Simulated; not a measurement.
# HgAg2I4, PBE with spin-orbit coupling: a self-consistent calculation at fixed positions

Program: an electronic-structure code (development build), plane waves with its own PAW datasets. The cell is strained, with displaced atoms. It was generated, and needn't be a real material.

## Input

Lengths are in Å, energies in eV and positions fractional. Keys for the starting density, mixing and convergence are left out.

```yaml
crystal:
  lattice:
    - [-0.072143, 6.396755, -0.015097]
    - [6.383782, -0.072143, 0.021336]
    - [3.134485, 3.177401, -6.398309]
  atoms:
    - { symbol: Hg, position: [0.004394, 0.004432, 0.003556] }
    - { symbol: Ag, position: [0.502508, 0.502843, 0.004576] }
    - { symbol: I, position: [0.368832, 0.39213, 0.742963] }
    - { symbol: I, position: [0.60233, 0.103451, 0.262458] }
    - { symbol: I, position: [0.887327, 0.871621, 0.745156] }
    - { symbol: I, position: [0.136535, 0.628909, 0.249488] }
    - { symbol: Ag, position: [0.749098, 0.247835, 0.503] }
kpoints:
  mp_grid: { grid: [3, 3, 3], shift: [0.5, 0.0, 0.5] }
magnetization:
  noncollinear: true
  spin_orbit: true
scf:
  occupations: { method: gaussian, width: 0.1548 }
hamiltonian:
  pseudopotentials: { kind: paw_fr }
  xc: pbe
basis:
  ecutwfc: 420
```

## Result

- Free energy: -59105.6535 eV per cell, -8443.6648 eV per atom (its zero depends on the PAW datasets)
- Energy extrapolated to zero smearing: -59105.6535 eV per cell
- Valence electrons: 126
- k-points at the start of the run: 14
- Spin: spinor wavefunctions, with every site's spin moment under 0.01 μB

Electrons near each atom are the smooth valence density's integral over a sphere (radii in Å: Hg 1.40, Ag 1.40, I 1.40). The spheres may overlap, only waves up to 11 Å⁻¹ are summed, and the values aren't ionic charges.

| Atom | Electrons |
|---|---|
| Hg 1 | 18.57 |
| Ag 2 | 18.04 |
| I 3 | 15.11 |
| I 4 | 15.10 |
| I 5 | 15.11 |
| I 6 | 15.12 |
| Ag 7 | 17.99 |

Long-wave Fourier components of the smooth valence density, as its integral over the cell times exp(-iG·r), in electrons:

| h k l | d, Å | Re | Im |
|---|---|---|---|
| 0 0 1 | 6.401 | 15.5 | -0.54 |
| 1 0 1 | 5.732 | 0.21 | -14.1 |
| 0 1 0 | 5.727 | 1.00 | -13.8 |
| 1 0 0 | 5.711 | -0.56 | 13.0 |
| 0 1 1 | 5.697 | 0.20 | 14.7 |
| 1 -1 0 | 4.569 | 15.7 | 1.33 |
| 1 1 1 | 4.468 | 15.3 | -0.18 |
| 1 -1 1 | 3.733 | 43.3 | 46.2 |
| 1 -1 -1 | 3.705 | 43.3 | -46.2 |
| 1 1 0 | 3.666 | 42.3 | 45.5 |
| 1 1 2 | 3.661 | 43.4 | -49.8 |
| 0 1 -1 | 3.558 | -1.36 | 16.6 |
| 1 0 2 | 3.557 | -0.36 | 15.5 |
| 1 0 -1 | 3.542 | 2.00 | -17.2 |

This state isn't known to be the ground state.
